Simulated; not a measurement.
# CoTe4SnCu2, a composed functional: a self-consistent calculation at fixed positions

Program: an electronic-structure code (development build), plane waves with its own PAW datasets. The cell is a known structure type with other elements put in, at an estimated volume. It was generated, and needn't be a real material.

## Input

Lengths are in Å, energies in eV and positions fractional. Keys for the starting density, mixing and convergence are left out.

```yaml
crystal:
  lattice:
    - [0.0, 6.004624, 0.0]
    - [6.004624, 0.0, 0.0]
    - [3.002312, 3.002312, -5.993712]
  atoms:
    - { symbol: Co, position: [0.0, 0.0, 0.0] }
    - { symbol: Te, position: [0.3702, 0.3702, 0.7384] }
    - { symbol: Te, position: [0.6298, 0.1086, 0.2616] }
    - { symbol: Te, position: [0.8914, 0.8914, 0.7384] }
    - { symbol: Te, position: [0.1086, 0.6298, 0.2616] }
    - { symbol: Sn, position: [0.5, 0.5, 0.0] }
    - { symbol: Cu, position: [0.75, 0.25, 0.5] }
    - { symbol: Cu, position: [0.25, 0.75, 0.5] }
kpoints:
  mp_grid: { grid: [4, 4, 3], shift: [0.5, 0.5, 0.0] }
magnetization:
  spin_polarized: false
scf:
  occupations: { method: gaussian, width: 0.1893 }
  lower_state_search: "off"
hamiltonian:
  pseudopotentials: { kind: paw }
  xc: { exchange: { rpbe: 0.74, slater: 0.26 }, correlation: pbe }
basis:
  ecutwfc: 420
```

## Result

- Free energy: -52014.2850 eV per cell, -6501.7856 eV per atom (its zero depends on the PAW datasets)
- Energy extrapolated to zero smearing: -52014.2099 eV per cell
- Valence electrons: 133
- k-points at the start of the run: 16
- Spin: not polarised

Electrons near each atom are the smooth valence density's integral over a sphere (radii in Å: Co 1.39, Te 1.40, Sn 1.40, Cu 1.40). The spheres may overlap, only waves up to 11 Å⁻¹ are summed, and the values aren't ionic charges.

| Atom | Electrons |
|---|---|
| Co 1 | 16.53 |
| Te 2 | 14.22 |
| Te 3 | 14.22 |
| Te 4 | 14.23 |
| Te 5 | 14.22 |
| Sn 6 | 12.38 |
| Cu 7 | 18.64 |
| Cu 8 | 18.64 |

Long-wave Fourier components of the smooth valence density, as its integral over the cell times exp(-iG·r), in electrons:

| h k l | d, Å | Re | Im |
|---|---|---|---|
| 0 0 1 | 5.994 | -11.7 | 0.00 |
| 0 1 0 | 5.369 | 6.34 | 0.00 |
| 0 1 1 | 5.369 | 6.34 | 0.00 |
| 1 0 0 | 5.369 | 6.34 | 0.00 |
| 1 0 1 | 5.369 | 6.34 | 0.00 |
| 1 1 1 | 4.246 | -8.04 | 0.00 |
| 1 -1 0 | 4.246 | -8.04 | 0.00 |
| 1 1 0 | 3.465 | 53.4 | 41.7 |
| 1 1 2 | 3.465 | 53.4 | -41.7 |
| 1 -1 1 | 3.465 | 53.4 | 41.7 |
| 1 -1 -1 | 3.465 | 53.4 | -41.7 |
| 0 1 2 | 3.327 | 2.34 | 0.00 |
| 0 1 -1 | 3.327 | 2.35 | 0.00 |
| 1 0 2 | 3.327 | 2.34 | 0.00 |

This state isn't known to be the ground state.
